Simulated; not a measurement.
# Br2Pt4, r2SCAN: a self-consistent calculation at fixed positions

Program: an electronic-structure code (development build), plane waves with its own PAW datasets. The cell is a known structure type with other elements put in, at an estimated volume, with no exact symmetry. It was generated, and needn't be a real material.

## Input

Lengths are in Å, energies in eV and positions fractional. Keys for the starting density, mixing and convergence are left out.

```yaml
crystal:
  lattice:
    - [-0.04918377, 3.81662783, 3.80216603]
    - [3.69003614, 0.16870483, 3.58427842]
    - [3.82404769, 3.73275177, 0.03469328]
  atoms:
    - { symbol: Br, position: [0.980452, 0.005681, 0.969639] }
    - { symbol: Br, position: [0.282458, 0.252049, 0.228467] }
    - { symbol: Pt, position: [0.632872, 0.62904, 0.635549] }
    - { symbol: Pt, position: [0.172876, 0.639994, 0.598489] }
    - { symbol: Pt, position: [0.608866, 0.608742, 0.11069] }
    - { symbol: Pt, position: [0.631635, 0.122226, 0.632332] }
kpoints:
  mp_grid: { grid: [4, 5, 4], shift: [0.5, 0.5, 0.0] }
magnetization:
  spin_polarized: false
scf:
  occupations: { method: fermi_dirac, width: 0.016 }
  lower_state_search: "off"
hamiltonian:
  pseudopotentials: { kind: paw }
  xc: r2scan
basis:
  ecutwfc: 500
```

## Result

- Free energy: -55727.2529 eV per cell, -9287.8755 eV per atom (its zero depends on the PAW datasets)
- Energy extrapolated to zero smearing: -55727.2504 eV per cell
- Valence electrons: 86
- k-points at the start of the run: 40
- Spin: not polarised

Electrons near each atom are the smooth valence density's integral over a sphere (radii in Å: Br 1.40, Pt 1.40). The spheres may overlap, only waves up to 11 Å⁻¹ are summed, and the values aren't ionic charges.

| Atom | Electrons |
|---|---|
| Br 1 | 6.06 |
| Br 2 | 6.08 |
| Pt 3 | 17.21 |
| Pt 4 | 17.10 |
| Pt 5 | 17.24 |
| Pt 6 | 17.29 |

Long-wave Fourier components of the smooth valence density, as its integral over the cell times exp(-iG·r), in electrons:

| h k l | d, Å | Re | Im |
|---|---|---|---|
| 1 0 0 | 4.425 | -19.7 | 13.3 |
| 1 1 1 | 4.348 | -13.1 | -14.7 |
| 0 0 1 | 4.287 | -14.1 | 16.2 |
| 0 1 0 | 4.088 | -14.4 | 14.9 |
| 0 1 1 | 3.777 | -2.36 | 0.00 |
| 1 0 1 | 3.683 | -3.47 | 1.15 |
| 1 1 0 | 3.666 | 6.86 | 0.46 |
| 1 0 -1 | 2.700 | 5.28 | 3.68 |
| 2 1 1 | 2.693 | 4.92 | 9.74 |
| 1 1 2 | 2.671 | 4.93 | -2.18 |
| 1 -1 0 | 2.604 | 4.20 | 2.26 |
| 1 2 1 | 2.567 | 2.91 | 2.96 |
| 0 1 -1 | 2.513 | 3.45 | -3.31 |
| 0 1 2 | 2.300 | 9.41 | 15.2 |

This state isn't known to be the ground state.
